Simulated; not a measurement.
# ReN2F5Se, a composed functional: a self-consistent calculation at fixed positions

Program: an electronic-structure code (development build), plane waves with its own PAW datasets. The cell is a crystal's, with a point defect. It was generated, and needn't be a real material.

## Input

Lengths are in Å, energies in eV and positions fractional. Keys for the starting density, mixing and convergence are left out.

```yaml
crystal:
  lattice:
    - [3.111769, 5.431865, 0.039457]
    - [-3.210107, 5.488641, 0.001544]
    - [0.029499, 0.018418, 4.959612]
  atoms:
    - { symbol: Re, position: [0.000263, 0.010988, 0.001335] }
    - { symbol: "N", position: [0.66178, 0.673479, 0.699398] }
    - { symbol: "N", position: [0.332841, 0.333597, 0.292577] }
    - { symbol: F, position: [0.309451, 0.843181, 0.228244] }
    - { symbol: F, position: [0.837133, 0.317708, 0.230083] }
    - { symbol: Se, position: [0.846681, 0.840828, 0.234999] }
    - { symbol: F, position: [0.157363, 0.157393, 0.763796] }
    - { symbol: F, position: [0.153257, 0.678846, 0.765714] }
    - { symbol: F, position: [0.692608, 0.152424, 0.766139] }
kpoints:
  mp_grid: { grid: [4, 3, 4], shift: [0.0, 0.5, 0.5] }
magnetization:
  spin_polarized: false
scf:
  occupations: { method: methfessel_paxton, width: 0.0256 }
  lower_state_search: "off"
hamiltonian:
  pseudopotentials: { kind: paw }
  xc: { exchange: r2scan, correlation: pbe }
basis:
  ecutwfc: 500
```

## Result

- Free energy: -21153.4131 eV per cell, -2350.3792 eV per atom (its zero depends on the PAW datasets)
- Energy extrapolated to zero smearing: -21153.4127 eV per cell
- Valence electrons: 76
- k-points at the start of the run: 24
- Spin: not polarised

Electrons near each atom are the smooth valence density's integral over a sphere (radii in Å: Re 1.40, N 1.02, F 0.96, Se 1.40). The spheres may overlap, only waves up to 11 Å⁻¹ are summed, and the values aren't ionic charges.

| Atom | Electrons |
|---|---|
| Re 1 | 13.64 |
| N 2 | 3.96 |
| N 3 | 3.95 |
| F 4 | 6.64 |
| F 5 | 6.64 |
| Se 6 | 15.08 |
| F 7 | 6.66 |
| F 8 | 6.63 |
| F 9 | 6.65 |

Long-wave Fourier components of the smooth valence density, as its integral over the cell times exp(-iG·r), in electrons:

| h k l | d, Å | Re | Im |
|---|---|---|---|
| 0 1 0 | 5.514 | 20.6 | 5.54 |
| 1 1 0 | 5.460 | 14.0 | 6.33 |
| 1 0 0 | 5.428 | 21.3 | 6.05 |
| 0 0 1 | 4.959 | 13.7 | -7.17 |
| 0 1 -1 | 3.699 | 3.61 | 3.01 |
| 1 0 1 | 3.687 | 19.6 | -2.95 |
| 1 1 1 | 3.685 | 14.0 | 1.53 |
| 0 1 1 | 3.675 | 19.7 | -3.33 |
| 1 1 -1 | 3.657 | 8.39 | -1.45 |
| 1 0 -1 | 3.636 | 4.03 | 3.81 |
| 1 2 0 | 3.179 | -1.87 | -0.45 |
| 1 -1 0 | 3.160 | 9.33 | 0.42 |
| 2 1 0 | 3.130 | -1.41 | 1.88 |
| 0 2 0 | 2.757 | -12.3 | 3.41 |

This state isn't known to be the ground state.
